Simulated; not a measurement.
# Li4Se8Ga4, r2SCAN: a self-consistent calculation at fixed positions

Program: an electronic-structure code (development build), plane waves with its own PAW datasets. The cell is a slab in vacuum. It was generated, and needn't be a real material.

## Input

Lengths are in Å, energies in eV and positions fractional. Keys for the starting density, mixing and convergence are left out.

```yaml
crystal:
  lattice:
    - [6.491931, 0.0, 0.0]
    - [-0.041947, -6.591751, 0.0]
    - [0.0, 0.0, 23.34070705]
  atoms:
    - { symbol: Li, position: [0.402518, 0.11318, 0.36954777] }
    - { symbol: Li, position: [0.582966, 0.628372, 0.45380905] }
    - { symbol: Li, position: [0.063451, 0.6336, 0.54433221] }
    - { symbol: Li, position: [0.894096, 0.13528, 0.6300901] }
    - { symbol: Se, position: [0.882197, 0.534925, 0.63582937] }
    - { symbol: Se, position: [0.077975, 0.019379, 0.53804801] }
    - { symbol: Se, position: [0.582263, 0.030114, 0.45991132] }
    - { symbol: Se, position: [0.393134, 0.511996, 0.36417063] }
    - { symbol: Se, position: [0.062523, 0.987282, 0.37495752] }
    - { symbol: Se, position: [0.929095, 0.508095, 0.45457795] }
    - { symbol: Se, position: [0.411661, 0.51233, 0.54733658] }
    - { symbol: Se, position: [0.545326, 0.00447, 0.6294954] }
    - { symbol: Ga, position: [0.058403, 0.625347, 0.36754915] }
    - { symbol: Ga, position: [0.914287, 0.12518, 0.45579394] }
    - { symbol: Ga, position: [0.401119, 0.140662, 0.54233445] }
    - { symbol: Ga, position: [0.554386, 0.647749, 0.63313479] }
kpoints:
  mp_grid: { grid: [3, 3, 1], shift: [0.0, 0.5, 0.0] }
magnetization:
  spin_polarized: false
scf:
  occupations: { method: fermi_dirac, width: 0.0341 }
  lower_state_search: "off"
hamiltonian:
  pseudopotentials: { kind: paw }
  xc: r2scan
efield:
  axis: 3
  dipole_correction: true
  amplitude: -0.087
basis:
  ecutwfc: 500
```

## Result

- Free energy: -59818.6393 eV per cell, -3738.6650 eV per atom (its zero depends on the PAW datasets)
- Energy extrapolated to zero smearing: -59818.6393 eV per cell
- Valence electrons: 192
- k-points at the start of the run: 5
- Spin: not polarised

Electrons near each atom are the smooth valence density's integral over a sphere (radii in Å: Li 1.40, Se 1.40, Ga 1.40). The spheres may overlap, only waves up to 11 Å⁻¹ are summed, and the values aren't ionic charges.

| Atom | Electrons |
|---|---|
| Li 1 | 2.72 |
| Li 2 | 2.81 |
| Li 3 | 2.92 |
| Li 4 | 2.63 |
| Se 5 | 15.09 |
| Se 6 | 15.29 |
| Se 7 | 15.27 |
| Se 8 | 15.05 |
| Se 9 | 15.18 |
| Se 10 | 15.18 |
| Se 11 | 15.14 |
| Se 12 | 15.14 |
| Ga 13 | 12.06 |
| Ga 14 | 12.37 |
| Ga 15 | 12.27 |
| Ga 16 | 12.10 |

Long-wave Fourier components of the smooth valence density, as its integral over the cell times exp(-iG·r), in electrons:

| h k l | d, Å | Re | Im |
|---|---|---|---|
| 0 0 1 | 23.341 | -156 | 0.18 |
| 0 0 2 | 11.670 | 71.8 | 0.36 |
| 0 0 3 | 7.780 | 9.10 | -1.49 |
| 0 1 0 | 6.592 | 0.38 | 2.92 |
| 1 0 0 | 6.492 | 0.25 | -2.49 |
| 0 1 1 | 6.344 | -6.67 | 3.55 |
| 0 1 -1 | 6.344 | -3.90 | 2.20 |
| 1 0 1 | 6.254 | -19.0 | -18.8 |
| 1 0 -1 | 6.254 | 17.0 | 23.4 |
| 0 0 4 | 5.835 | -43.6 | 2.25 |
| 0 1 2 | 5.739 | 17.4 | -16.0 |
| 0 1 -2 | 5.739 | 13.8 | -15.5 |
| 1 0 2 | 5.673 | 19.6 | 30.3 |
| 1 0 -2 | 5.673 | -14.6 | -33.7 |

This state isn't known to be the ground state.
